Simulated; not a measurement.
# Ba2VClO2, ωPBEh: a self-consistent calculation at fixed positions

Program: an electronic-structure code (development build), plane waves with its own PAW datasets. The cell is a known structure type with other elements put in, at an estimated volume. It was generated, and needn't be a real material.

## Input

Lengths are in Å, energies in eV and positions fractional. Keys for the starting density, mixing and convergence are left out.

```yaml
crystal:
  lattice:
    - [2.13625031, 3.70009088, 0.0]
    - [-2.13625031, 3.70009088, 0.0]
    - [0.0, -2.46672725, 9.54231393]
  atoms:
    - { symbol: Ba, position: [0.255, 0.255, 0.765], spin: 0.0 }
    - { symbol: Ba, position: [0.745, 0.745, 0.235], spin: 0.0 }
    - { symbol: V, position: [0.5, 0.5, 0.5], spin: 2.0 }
    - { symbol: Cl, position: [0.0, 0.0, 0.0], spin: 0.0 }
    - { symbol: O, position: [0.437, 0.437, 0.311], spin: 0.0 }
    - { symbol: O, position: [0.563, 0.563, 0.689], spin: 0.0 }
kpoints:
  mp_grid: { grid: [3, 3, 1], shift: [0, 0, 0] }
magnetization:
  spin_polarized: true
scf:
  occupations: { method: fermi_dirac, width: 0.0604 }
hamiltonian:
  pseudopotentials: { kind: paw }
  xc: wpbeh
basis:
  ecutwfc: 420
```

## Result

The hybrid ran on the mesh above. Its free energy and density were then corrected to a 5×5×2 mesh, by adding the change that a PBE run showed between the two meshes.

- Free energy: -17036.8252 eV per cell, -2839.4709 eV per atom (its zero depends on the PAW datasets)
- Valence electrons: 52
- k-points at the start of the run: 4
- Spin: collinear
- Total spin moment of the cell: about 1.8 μB

Electrons near each atom are the smooth valence density's integral over a sphere (radii in Å: Ba 1.40, V 1.40, Cl 1.28, O 0.95). The spheres may overlap, only waves up to 11 Å⁻¹ are summed, and the values aren't ionic charges. The spin moments are the program's own, from other spheres that don't overlap.

| Atom | Electrons | Spin moment, μB |
|---|---|---|
| Ba 1 | 7.39 | 0.00 |
| Ba 2 | 7.39 | 0.00 |
| V 3 | 12.73 | 1.44 |
| Cl 4 | 6.25 | 0.00 |
| O 5 | 5.76 | -0.06 |
| O 6 | 5.76 | -0.06 |

Long-wave Fourier components of the smooth valence density, as its integral over the cell times exp(-iG·r), in electrons:

| h k l | d, Å | Re | Im |
|---|---|---|---|
| 0 0 1 | 9.542 | -8.59 | 0.00 |
| 0 0 2 | 4.771 | -3.98 | 0.00 |
| 0 1 0 | 3.670 | -14.5 | 0.00 |
| 1 0 0 | 3.670 | -14.5 | 0.00 |
| 1 1 -1 | 3.670 | -14.6 | 0.00 |
| 0 1 -1 | 3.582 | 11.5 | 0.00 |
| 1 0 -1 | 3.582 | 11.5 | 0.00 |
| 1 1 0 | 3.582 | 11.6 | 0.00 |
| 0 1 1 | 3.287 | 20.5 | 0.00 |
| 1 0 1 | 3.287 | 20.5 | 0.00 |
| 1 1 -2 | 3.287 | 20.6 | 0.00 |
| 0 0 3 | 3.181 | 1.52 | 0.00 |
| 0 1 -2 | 3.108 | -2.05 | 0.00 |
| 1 0 -2 | 3.108 | -2.05 | 0.00 |

This state isn't known to be the ground state. A hybrid can settle in a wrong state on a partly filled d or f shell, so these values are doubtful.
